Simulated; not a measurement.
# Nd2S2, PBE +U: a self-consistent calculation at fixed positions

Program: an electronic-structure code (development build), plane waves with its own PAW datasets. The cell is a known structure type with other elements put in, at an estimated volume. It was generated, and needn't be a real material.

## Input

Lengths are in Å, energies in eV and positions fractional. Keys for the starting density, mixing and convergence are left out.

```yaml
crystal:
  lattice:
    - [5.97330436, 2.98665218, 2.98665218]
    - [2.98665218, 5.97330436, 2.98665218]
    - [2.98665218, 2.98665218, 5.97330436]
  atoms:
    - { symbol: Nd, position: [0.0, 0.0, 0.0], spin: 2.8 }
    - { symbol: Nd, position: [0.5, 0.5, 0.5], spin: 2.8 }
    - { symbol: S, position: [0.25, 0.25, 0.25] }
    - { symbol: S, position: [0.75, 0.75, 0.75] }
  symmetry: { detect: false, time_reversal: true }
kpoints:
  mp_grid: { grid: [5, 5, 5], shift: [0.0, 0.0, 0.0] }
magnetization:
  spin_polarized: true
scf:
  occupations: { method: fermi_dirac, width: 0.0293 }
hamiltonian:
  pseudopotentials: { kind: paw }
  xc: pbe
  hubbard:
    projectors: all-electron-ortho-atomic
    sites: [{ species: Nd, l: f, u_eff: 4.08 }]
basis:
  ecutwfc: 420
```

## Result

- Free energy: -16473.1809 eV per cell, -4118.2952 eV per atom (its zero depends on the PAW datasets)
- Energy extrapolated to zero smearing: -16473.1751 eV per cell
- Valence electrons: 40
- k-points at the start of the run: 63
- Spin: collinear
- Total spin moment of the cell: about 7.7 μB

Electrons near each atom are the smooth valence density's integral over a sphere (radii in Å: Nd 1.40, S 1.32). The spheres may overlap, only waves up to 11 Å⁻¹ are summed, and the values aren't ionic charges. The spin moments are the program's own, from other spheres that don't overlap.

| Atom | Electrons | Spin moment, μB |
|---|---|---|
| Nd 1 | 11.59 | 3.62 |
| Nd 2 | 11.59 | 3.62 |
| S 3 | 5.38 | -0.04 |
| S 4 | 5.38 | -0.04 |

Long-wave Fourier components of the smooth valence density, as its integral over the cell times exp(-iG·r), in electrons:

| h k l | d, Å | Re | Im |
|---|---|---|---|
| 0 1 1 | 3.449 | 8.94 | 0.00 |
| 1 0 1 | 3.449 | 8.93 | 0.00 |
| 1 1 0 | 3.449 | 8.94 | 0.00 |
| 2 2 2 | 3.449 | 8.94 | 0.00 |
| 1 2 1 | 2.987 | 18.7 | 0.00 |
| 2 1 1 | 2.987 | 18.7 | 0.00 |
| 1 1 2 | 2.987 | 18.7 | 0.00 |
| 1 -1 0 | 2.112 | 9.53 | 0.00 |
| 2 3 3 | 2.112 | 9.52 | 0.00 |
| 1 0 -1 | 2.112 | 9.52 | 0.00 |
| 0 1 -1 | 2.112 | 9.53 | 0.00 |
| 3 3 2 | 2.112 | 9.52 | 0.00 |
| 3 2 3 | 2.112 | 9.53 | 0.00 |
| 2 0 0 | 1.801 | 4.20 | 0.00 |

This state isn't known to be the ground state. An open f shell has many self-consistent states, and a run often ends in a higher one.
